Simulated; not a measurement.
# LiTiS2O8, PBE +U: a self-consistent calculation at fixed positions

Program: an electronic-structure code (development build), plane waves with its own PAW datasets. The cell is a known structure type with other elements put in, at an estimated volume. It was generated, and needn't be a real material.

## Input

Lengths are in Å, energies in eV and positions fractional. Keys for the starting density, mixing and convergence are left out.

```yaml
crystal:
  lattice:
    - [4.00060043, 2.63677098, 0.0]
    - [4.00060043, -2.63677098, 0.0]
    - [0.29698082, 0.0, -6.96932732]
  atoms:
    - { symbol: Li, position: [0.0, 0.0, 0.5] }
    - { symbol: Ti, position: [0.0, 0.0, 0.0], spin: 1.0 }
    - { symbol: S, position: [0.3652, 0.3652, 0.77589] }
    - { symbol: S, position: [0.6348, 0.6348, 0.22411] }
    - { symbol: O, position: [0.2362, 0.2362, 0.9565] }
    - { symbol: O, position: [0.7638, 0.7638, 0.0435] }
    - { symbol: O, position: [0.2862, 0.2862, 0.5754] }
    - { symbol: O, position: [0.7138, 0.7138, 0.4246] }
    - { symbol: O, position: [0.7285, 0.2359, 0.7952] }
    - { symbol: O, position: [0.7641, 0.2715, 0.2048] }
    - { symbol: O, position: [0.2715, 0.7641, 0.2048] }
    - { symbol: O, position: [0.2359, 0.7285, 0.7952] }
kpoints:
  mp_grid: { grid: [4, 4, 3], shift: [0.5, 0.5, 0.0] }
magnetization:
  spin_polarized: true
scf:
  occupations: { method: fermi_dirac, width: 0.1231 }
  lower_state_search: "off"
hamiltonian:
  pseudopotentials: { kind: paw }
  xc: pbe
  hubbard:
    projectors: all-electron-ortho-atomic
    sites: [{ species: Ti, l: d, u_eff: 3.64 }]
basis:
  ecutwfc: 420
```

## Result

- Free energy: -9045.1175 eV per cell, -753.7598 eV per atom (its zero depends on the PAW datasets)
- Energy extrapolated to zero smearing: -9045.1175 eV per cell
- Valence electrons: 75
- k-points at the start of the run: 16
- Spin: collinear
- Total spin moment of the cell: about 1.0 μB

Electrons near each atom are the smooth valence density's integral over a sphere (radii in Å: Li 1.40, Ti 1.40, S 1.32, O 0.95). The spheres may overlap, only waves up to 11 Å⁻¹ are summed, and the values aren't ionic charges. The spin moments are the program's own, from other spheres that don't overlap.

| Atom | Electrons | Spin moment, μB |
|---|---|---|
| Li 1 | 2.36 | 0.00 |
| Ti 2 | 12.01 | 0.64 |
| S 3 | 8.12 | 0.01 |
| S 4 | 8.12 | 0.01 |
| O 5 | 5.86 | 0.00 |
| O 6 | 5.86 | 0.00 |
| O 7 | 5.74 | 0.00 |
| O 8 | 5.74 | 0.00 |
| O 9 | 5.82 | 0.00 |
| O 10 | 5.82 | 0.00 |
| O 11 | 5.82 | 0.00 |
| O 12 | 5.82 | 0.00 |

Eigenvalues of the Hubbard occupation matrices (spin up; spin down):

- Ti 2 3d: 0.11 0.11 0.22 0.23 0.94; 0.06 0.10 0.10 0.21 0.22

Long-wave Fourier components of the smooth valence density, as its integral over the cell times exp(-iG·r), in electrons:

| h k l | d, Å | Re | Im |
|---|---|---|---|
| 0 0 1 | 6.969 | 16.8 | 0.00 |
| 0 1 0 | 4.402 | 4.39 | 0.00 |
| 1 0 0 | 4.402 | 4.39 | 0.00 |
| 1 1 0 | 3.997 | 10.4 | 0.00 |
| 0 1 1 | 3.762 | 20.1 | 0.00 |
| 1 0 1 | 3.762 | 20.1 | 0.00 |
| 0 1 -1 | 3.683 | -3.22 | 0.00 |
| 1 0 -1 | 3.683 | -3.22 | 0.00 |
| 1 1 1 | 3.533 | -1.24 | 0.00 |
| 0 0 2 | 3.485 | 2.17 | 0.00 |
| 1 1 -1 | 3.405 | 20.3 | 0.00 |
| 0 1 2 | 2.764 | 9.26 | 0.00 |
| 1 0 2 | 2.764 | 9.26 | 0.00 |
| 0 1 -2 | 2.702 | 11.8 | 0.00 |

This state isn't known to be the ground state.
